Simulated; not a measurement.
# Bi4La2Au2, PBE: a self-consistent calculation at fixed positions

Program: an electronic-structure code (development build), plane waves with its own PAW datasets. The cell matches entry 1561799 of the Crystallography Open Database, at 1.011 times its volume per atom.

## Input

Lengths are in Å, energies in eV and positions fractional. Keys for the starting density, mixing and convergence are left out.

```yaml
crystal:
  lattice:
    - [4.639228, 0.0, 0.0]
    - [0.0, 4.639228, 0.0]
    - [0.0, 0.0, 9.970877]
  atoms:
    - { symbol: Bi, position: [0.25, 0.25, 0.818] }
    - { symbol: Bi, position: [0.75, 0.75, 0.182] }
    - { symbol: La, position: [0.75, 0.75, 0.7622] }
    - { symbol: La, position: [0.25, 0.25, 0.2378] }
    - { symbol: Bi, position: [0.75, 0.25, 0.5] }
    - { symbol: Bi, position: [0.25, 0.75, 0.5] }
    - { symbol: Au, position: [0.75, 0.25, 0.0] }
    - { symbol: Au, position: [0.25, 0.75, 0.0] }
kpoints:
  mp_grid: { grid: [4, 4, 2], shift: [0.0, 0.0, 0.5] }
magnetization:
  spin_polarized: false
scf:
  occupations: { method: fermi_dirac }
  lower_state_search: "off"
hamiltonian:
  pseudopotentials: { kind: paw }
  xc: pbe
basis:
  ecutwfc: 420
```

## Result

- Free energy: -88390.1916 eV per cell, -11048.7739 eV per atom (its zero depends on the PAW datasets)
- Energy extrapolated to zero smearing: -88390.1387 eV per cell
- Valence electrons: 120
- k-points at the start of the run: 6
- Spin: not polarised

Electrons near each atom are the smooth valence density's integral over a sphere (radii in Å: Bi 1.40, La 1.40, Au 1.40). The spheres may overlap, only waves up to 11 Å⁻¹ are summed, and the values aren't ionic charges.

| Atom | Electrons |
|---|---|
| Bi 1 | 12.94 |
| Bi 2 | 12.94 |
| La 3 | 8.23 |
| La 4 | 8.23 |
| Bi 5 | 12.87 |
| Bi 6 | 12.87 |
| Au 7 | 17.88 |
| Au 8 | 17.88 |

Long-wave Fourier components of the smooth valence density, as its integral over the cell times exp(-iG·r), in electrons:

| h k l | d, Å | Re | Im |
|---|---|---|---|
| 0 0 1 | 9.971 | 21.3 | 0.00 |
| 0 0 2 | 4.985 | 25.1 | 0.00 |
| 0 1 1 | 4.206 | 6.70 | 0.00 |
| 0 1 -1 | 4.206 | -6.70 | 0.00 |
| 1 0 1 | 4.206 | 6.70 | 0.00 |
| 1 0 -1 | 4.206 | -6.70 | 0.00 |
| 0 1 2 | 3.396 | 12.0 | 0.00 |
| 0 1 -2 | 3.396 | -12.0 | 0.00 |
| 1 0 2 | 3.396 | 12.0 | 0.00 |
| 1 0 -2 | 3.396 | -12.0 | 0.00 |
| 0 0 3 | 3.324 | -10.9 | 0.00 |
| 1 1 0 | 3.280 | 16.2 | 0.00 |
| 1 -1 0 | 3.280 | -16.2 | 0.00 |
| 1 1 1 | 3.116 | 0.34 | 0.00 |

This state isn't known to be the ground state.
